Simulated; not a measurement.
# Ta3InN, a composed functional: a self-consistent calculation at fixed positions

Program: an electronic-structure code (development build), plane waves with its own PAW datasets. The cell is a known structure type with other elements put in, at an estimated volume. It was generated, and needn't be a real material.

## Input

Lengths are in Å, energies in eV and positions fractional. Keys for the starting density, mixing and convergence are left out.

```yaml
crystal:
  lattice:
    - [4.410681, 0.0, 0.0]
    - [0.0, 4.410681, 0.0]
    - [0.0, 0.0, 4.410681]
  atoms:
    - { symbol: Ta, position: [0.5, 0.5, 0.0] }
    - { symbol: Ta, position: [0.0, 0.5, 0.5] }
    - { symbol: Ta, position: [0.5, 0.0, 0.5] }
    - { symbol: In, position: [0.0, 0.0, 0.0] }
    - { symbol: "N", position: [0.5, 0.5, 0.5] }
kpoints:
  mp_grid: { grid: [4, 4, 4], shift: [0.5, 0.5, 0.5] }
magnetization:
  spin_polarized: false
scf:
  occupations: { method: fermi_dirac }
  lower_state_search: "off"
hamiltonian:
  pseudopotentials: { kind: paw }
  xc: { exchange: r2scan, correlation: pbe }
basis:
  ecutwfc: 500
```

## Result

- Free energy: -35824.1207 eV per cell, -7164.8241 eV per atom (its zero depends on the PAW datasets)
- Energy extrapolated to zero smearing: -35824.0423 eV per cell
- Valence electrons: 57
- k-points at the start of the run: 4
- Spin: not polarised

Electrons near each atom are the smooth valence density's integral over a sphere (radii in Å: Ta 1.40, In 1.40, N 1.02). The spheres may overlap, only waves up to 11 Å⁻¹ are summed, and the values aren't ionic charges.

| Atom | Electrons |
|---|---|
| Ta 1 | 11.17 |
| Ta 2 | 11.17 |
| Ta 3 | 11.17 |
| In 4 | 11.58 |
| N 5 | 5.11 |

Long-wave Fourier components of the smooth valence density, as its integral over the cell times exp(-iG·r), in electrons:

| h k l | d, Å | Re | Im |
|---|---|---|---|
| 0 0 1 | 4.411 | -3.50 | 0.00 |
| 0 1 0 | 4.411 | -3.50 | 0.00 |
| 1 0 0 | 4.411 | -3.50 | 0.00 |
| 0 1 1 | 3.119 | 4.43 | 0.00 |
| 0 1 -1 | 3.119 | 4.43 | 0.00 |
| 1 0 1 | 3.119 | 4.43 | 0.00 |
| 1 0 -1 | 3.119 | 4.43 | 0.00 |
| 1 1 0 | 3.119 | 4.43 | 0.00 |
| 1 -1 0 | 3.119 | 4.43 | 0.00 |
| 1 1 1 | 2.546 | 19.2 | 0.00 |
| 1 1 -1 | 2.546 | 19.2 | 0.00 |
| 1 -1 1 | 2.546 | 19.2 | 0.00 |
| 1 -1 -1 | 2.546 | 19.2 | 0.00 |
| 0 0 2 | 2.205 | 20.4 | 0.00 |

This state isn't known to be the ground state.
